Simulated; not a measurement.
# Be2Te2, PBE: a self-consistent calculation at fixed positions

Program: an electronic-structure code (development build), plane waves with its own PAW datasets. The cell is strained, with displaced atoms. It was generated, and needn't be a real material.

## Input

Lengths are in Å, energies in eV and positions fractional. Keys for the starting density, mixing and convergence are left out.

```yaml
crystal:
  lattice:
    - [-2.701477, 0.010192, 2.716579]
    - [2.64151, 0.052303, 2.656613]
    - [0.042111, 5.379424, 0.062496]
  atoms:
    - { symbol: Be, position: [0.007465, 0.002743, 0.990034] }
    - { symbol: Be, position: [0.503211, 0.502073, 0.505153] }
    - { symbol: Te, position: [0.007674, 0.50848, 0.253909] }
    - { symbol: Te, position: [0.503693, 0.994724, 0.752097] }
kpoints:
  mp_grid: { grid: [5, 5, 4], shift: [0.5, 0.5, 0.0] }
magnetization:
  spin_polarized: false
scf:
  occupations: { method: gaussian, width: 0.0316 }
  lower_state_search: "off"
hamiltonian:
  pseudopotentials: { kind: paw }
  xc: pbe
basis:
  ecutwfc: 420
```

## Result

- Free energy: -14146.3813 eV per cell, -3536.5953 eV per atom (its zero depends on the PAW datasets)
- Energy extrapolated to zero smearing: -14146.3813 eV per cell
- Valence electrons: 36
- k-points at the start of the run: 51
- Spin: not polarised

Electrons near each atom are the smooth valence density's integral over a sphere (radii in Å: Be 1.31, Te 1.40). The spheres may overlap, only waves up to 11 Å⁻¹ are summed, and the values aren't ionic charges.

| Atom | Electrons |
|---|---|
| Be 1 | 2.31 |
| Be 2 | 2.33 |
| Te 3 | 14.39 |
| Te 4 | 14.44 |

Long-wave Fourier components of the smooth valence density, as its integral over the cell times exp(-iG·r), in electrons:

| h k l | d, Å | Re | Im |
|---|---|---|---|
| 0 0 1 | 5.378 | -0.15 | 0.11 |
| 1 0 0 | 3.831 | -0.01 | -0.31 |
| 0 1 0 | 3.745 | 0.01 | 0.96 |
| 1 0 1 | 3.128 | 0.31 | -19.6 |
| 0 1 1 | 3.114 | 1.92 | 19.4 |
| 1 0 -1 | 3.113 | 1.68 | 19.4 |
| 0 1 -1 | 3.034 | 1.44 | -19.0 |
| 0 0 2 | 2.689 | -16.2 | 0.65 |
| 1 1 0 | 2.686 | -16.1 | 0.75 |
| 1 -1 0 | 2.671 | -16.0 | 0.40 |
| 1 1 1 | 2.425 | 0.94 | -0.04 |
| 1 -1 -1 | 2.408 | 0.55 | -0.04 |
| 1 1 -1 | 2.380 | -0.75 | 0.00 |
| 1 -1 1 | 2.377 | -0.37 | 0.02 |

This state isn't known to be the ground state.
